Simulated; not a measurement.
# Be4Si4, r2SCAN: a self-consistent calculation at fixed positions

Program: an electronic-structure code (development build), plane waves with its own PAW datasets. The cell is a known structure type with other elements put in, at an estimated volume. It was generated, and needn't be a real material.

## Input

Lengths are in Å, energies in eV and positions fractional. Keys for the starting density, mixing and convergence are left out.

```yaml
crystal:
  lattice:
    - [4.23955, 0.0, 0.0]
    - [0.0, 4.23955, 0.0]
    - [0.0, 0.0, 4.23955]
  atoms:
    - { symbol: Be, position: [0.1395, 0.1395, 0.1395] }
    - { symbol: Be, position: [0.3605, 0.8605, 0.6395] }
    - { symbol: Be, position: [0.6395, 0.3605, 0.8605] }
    - { symbol: Be, position: [0.8605, 0.6395, 0.3605] }
    - { symbol: Si, position: [0.8474, 0.8474, 0.8474] }
    - { symbol: Si, position: [0.6526, 0.1526, 0.3474] }
    - { symbol: Si, position: [0.3474, 0.6526, 0.1526] }
    - { symbol: Si, position: [0.1526, 0.3474, 0.6526] }
kpoints:
  mp_grid: { grid: [4, 4, 4], shift: [0.5, 0.5, 0.5] }
magnetization:
  spin_polarized: false
scf:
  occupations: { method: cold, width: 0.0442 }
  lower_state_search: "off"
hamiltonian:
  pseudopotentials: { kind: paw }
  xc: r2scan
basis:
  ecutwfc: 500
```

## Result

- Free energy: -2924.2273 eV per cell, -365.5284 eV per atom (its zero depends on the PAW datasets)
- Energy extrapolated to zero smearing: -2924.2282 eV per cell
- Valence electrons: 24
- k-points at the start of the run: 4
- Spin: not polarised

Electrons near each atom are the smooth valence density's integral over a sphere (radii in Å: Be 1.31, Si 1.40). The spheres may overlap, only waves up to 11 Å⁻¹ are summed, and the values aren't ionic charges.

| Atom | Electrons |
|---|---|
| Be 1 | 2.68 |
| Be 2 | 2.68 |
| Be 3 | 2.68 |
| Be 4 | 2.68 |
| Si 5 | 4.05 |
| Si 6 | 4.05 |
| Si 7 | 4.05 |
| Si 8 | 4.05 |

Long-wave Fourier components of the smooth valence density, as its integral over the cell times exp(-iG·r), in electrons:

| h k l | d, Å | Re | Im |
|---|---|---|---|
| 0 1 1 | 2.998 | 0.00 | 0.81 |
| 0 1 -1 | 2.998 | 0.00 | 0.81 |
| 1 0 1 | 2.998 | 0.00 | 0.81 |
| 1 0 -1 | 2.998 | 0.00 | -0.81 |
| 1 1 0 | 2.998 | 0.00 | 0.81 |
| 1 -1 0 | 2.998 | 0.00 | 0.81 |
| 1 1 1 | 2.448 | 0.69 | -0.53 |
| 1 1 -1 | 2.448 | 0.69 | 0.53 |
| 1 -1 1 | 2.448 | 0.69 | 0.53 |
| 1 -1 -1 | 2.448 | 0.69 | -0.53 |
| 0 0 2 | 2.120 | -0.22 | 0.00 |
| 0 2 0 | 2.120 | -0.22 | 0.00 |
| 2 0 0 | 2.120 | -0.22 | 0.00 |
| 0 1 2 | 1.896 | 0.00 | -0.17 |

This state isn't known to be the ground state.
